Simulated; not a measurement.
# RuO2, r2SCAN: a self-consistent calculation at fixed positions

Program: an electronic-structure code (development build), plane waves with its own PAW datasets. The cell is a known structure type with other elements put in, at an estimated volume. It was generated, and needn't be a real material.

## Input

Lengths are in Å, energies in eV and positions fractional. Keys for the starting density, mixing and convergence are left out.

```yaml
crystal:
  lattice:
    - [0.0, 2.41311692, 2.41311692]
    - [2.41311692, 0.0, 2.41311692]
    - [2.41311692, 2.41311692, 0.0]
  atoms:
    - { symbol: Ru, position: [0.0, 0.0, 0.0] }
    - { symbol: O, position: [0.25, 0.25, 0.25] }
    - { symbol: O, position: [0.75, 0.75, 0.75] }
kpoints:
  mp_grid: { grid: [6, 6, 6], shift: [0.0, 0.0, 0.0] }
magnetization:
  spin_polarized: false
scf:
  occupations: { method: gaussian, width: 0.1427 }
  lower_state_search: "off"
hamiltonian:
  pseudopotentials: { kind: paw }
  xc: r2scan
basis:
  ecutwfc: 500
```

## Result

- Free energy: -7025.7621 eV per cell, -2341.9207 eV per atom (its zero depends on the PAW datasets)
- Energy extrapolated to zero smearing: -7025.7621 eV per cell
- Valence electrons: 28
- k-points at the start of the run: 16
- Spin: not polarised

Electrons near each atom are the smooth valence density's integral over a sphere (radii in Å: Ru 1.40, O 0.95). The spheres may overlap, only waves up to 11 Å⁻¹ are summed, and the values aren't ionic charges.

| Atom | Electrons |
|---|---|
| Ru 1 | 15.44 |
| O 2 | 5.73 |
| O 3 | 5.73 |

Long-wave Fourier components of the smooth valence density, as the integral over the cell of the density times exp(-iG·r), in electrons:

| h k l | d, Å | Re | Im |
|---|---|---|---|
| 0 0 1 | 2.786 | 8.86 | 0.00 |
| 0 1 0 | 2.786 | 8.86 | 0.00 |
| 1 0 0 | 2.786 | 8.86 | 0.00 |
| 1 1 1 | 2.786 | 8.86 | 0.00 |
| 0 1 1 | 2.413 | 0.12 | 0.00 |
| 1 0 1 | 2.413 | 0.12 | 0.00 |
| 1 1 0 | 2.413 | 0.12 | 0.00 |
| 1 2 1 | 1.706 | 8.93 | 0.00 |
| 2 1 1 | 1.706 | 8.93 | 0.00 |
| 0 1 -1 | 1.706 | 8.93 | 0.00 |
| 1 0 -1 | 1.706 | 8.93 | 0.00 |
| 1 1 2 | 1.706 | 8.93 | 0.00 |
| 1 -1 0 | 1.706 | 8.93 | 0.00 |
| 0 1 2 | 1.455 | 2.87 | 0.00 |

This state isn't known to be the ground state.
